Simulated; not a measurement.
# Ba2O2, r2SCAN: a self-consistent calculation at fixed positions

Program: an electronic-structure code (development build), plane waves with its own PAW datasets. The cell is a known structure type with other elements put in, at an estimated volume. It was generated, and needn't be a real material.

## Input

Lengths are in Å, energies in eV and positions fractional. Keys for the starting density, mixing and convergence are left out.

```yaml
crystal:
  lattice:
    - [3.826267, 0.0, 0.0]
    - [-1.913134, 3.31365, 0.0]
    - [0.0, 0.0, 6.207563]
  atoms:
    - { symbol: Ba, position: [0.33333, 0.66667, 0.0] }
    - { symbol: Ba, position: [0.66666, 0.33333, 0.5] }
    - { symbol: O, position: [0.33333, 0.66667, 0.3782] }
    - { symbol: O, position: [0.66666, 0.33333, 0.8782] }
kpoints:
  mp_grid: { grid: [5, 5, 3], shift: [0.0, 0.0, 0.0] }
magnetization:
  spin_polarized: false
scf:
  occupations: { method: fermi_dirac, width: 0.0567 }
  lower_state_search: "off"
hamiltonian:
  pseudopotentials: { kind: paw }
  xc: r2scan
basis:
  ecutwfc: 500
```

## Result

- Free energy: -13069.9194 eV per cell, -3267.4799 eV per atom (its zero depends on the PAW datasets)
- Energy extrapolated to zero smearing: -13069.9194 eV per cell
- Valence electrons: 32
- k-points at the start of the run: 10
- Spin: not polarised

Electrons near each atom are the smooth valence density's integral over a sphere (radii in Å: Ba 1.40, O 0.95). The spheres may overlap, only waves up to 11 Å⁻¹ are summed, and the values aren't ionic charges.

| Atom | Electrons |
|---|---|
| Ba 1 | 7.69 |
| Ba 2 | 7.69 |
| O 3 | 5.80 |
| O 4 | 5.80 |

Long-wave Fourier components of the smooth valence density, as the integral over the cell of the density times exp(-iG·r), in electrons:

| h k l | d, Å | Re | Im |
|---|---|---|---|
| 0 1 0 | 3.314 | -9.16 | 0.00 |
| 1 0 0 | 3.314 | -9.16 | 0.00 |
| 1 -1 0 | 3.314 | -9.16 | 0.00 |
| 0 0 2 | 3.104 | 7.89 | 9.57 |
| 0 1 1 | 2.923 | 5.51 | 0.07 |
| 0 1 -1 | 2.923 | -5.51 | 0.07 |
| 1 0 1 | 2.923 | -5.51 | -0.07 |
| 1 0 -1 | 2.923 | 5.51 | -0.07 |
| 1 -1 1 | 2.923 | 5.51 | 0.07 |
| 1 -1 -1 | 2.923 | -5.51 | 0.07 |
| 0 1 2 | 2.265 | -1.81 | -3.58 |
| 0 1 -2 | 2.265 | -1.81 | 3.58 |
| 1 0 2 | 2.265 | -1.81 | -3.58 |
| 1 0 -2 | 2.265 | -1.81 | 3.58 |

This state isn't known to be the ground state.
